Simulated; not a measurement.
# Zr2Se2Ge2, PBE: a self-consistent calculation at fixed positions

Program: an electronic-structure code (development build), plane waves with its own PAW datasets. The cell is strained, with displaced atoms. It was generated, and needn't be a real material.

## Input

Lengths are in Å, energies in eV and positions fractional. Keys for the starting density, mixing and convergence are left out.

```yaml
crystal:
  lattice:
    - [3.792383, 0.008526, 0.019331]
    - [0.008526, 3.793009, -0.009746]
    - [0.043143, -0.02175, 8.385172]
  atoms:
    - { symbol: Zr, position: [0.005437, 0.529298, 0.265875] }
    - { symbol: Zr, position: [0.487708, 0.014257, 0.735031] }
    - { symbol: Se, position: [0.009489, 0.50051, 0.615777] }
    - { symbol: Se, position: [0.481693, 0.000824, 0.380453] }
    - { symbol: Ge, position: [0.989742, 0.979649, 0.997731] }
    - { symbol: Ge, position: [0.500456, 0.492049, 0.001585] }
kpoints:
  mp_grid: { grid: [5, 5, 2], shift: [0.5, 0.0, 0.5] }
magnetization:
  spin_polarized: false
scf:
  occupations: { method: methfessel_paxton, width: 0.0116 }
  lower_state_search: "off"
hamiltonian:
  pseudopotentials: { kind: paw }
  xc: pbe
basis:
  ecutwfc: 420
```

## Result

- Free energy: -27901.9653 eV per cell, -4650.3275 eV per atom (its zero depends on the PAW datasets)
- Energy extrapolated to zero smearing: -27901.9653 eV per cell
- Valence electrons: 84
- k-points at the start of the run: 25
- Spin: not polarised

Electrons near each atom are the smooth valence density's integral over a sphere (radii in Å: Zr 1.40, Se 1.40, Ge 1.40). The spheres may overlap, only waves up to 11 Å⁻¹ are summed, and the values aren't ionic charges.

| Atom | Electrons |
|---|---|
| Zr 1 | 9.92 |
| Zr 2 | 9.90 |
| Se 3 | 15.13 |
| Se 4 | 15.14 |
| Ge 5 | 13.10 |
| Ge 6 | 13.10 |

Long-wave Fourier components of the smooth valence density, as its integral over the cell times exp(-iG·r), in electrons:

| h k l | d, Å | Re | Im |
|---|---|---|---|
| 0 0 1 | 8.385 | 2.05 | -0.20 |
| 0 0 2 | 4.192 | 9.30 | 0.24 |
| 0 1 0 | 3.793 | 0.02 | 1.53 |
| 1 0 0 | 3.792 | 0.06 | -2.28 |
| 1 0 1 | 3.469 | -0.47 | 4.88 |
| 0 1 -1 | 3.463 | -1.64 | 3.03 |
| 0 1 1 | 3.449 | 1.93 | -1.53 |
| 1 0 -1 | 3.442 | -0.12 | -0.32 |
| 1 0 2 | 2.827 | 0.99 | -17.2 |
| 0 1 -2 | 2.820 | -0.40 | -19.0 |
| 0 1 2 | 2.805 | -0.87 | 19.4 |
| 1 0 -2 | 2.798 | -0.05 | 19.2 |
| 0 0 3 | 2.795 | 33.8 | 0.54 |
| 1 1 0 | 2.688 | -12.3 | 2.88 |

This state isn't known to be the ground state.
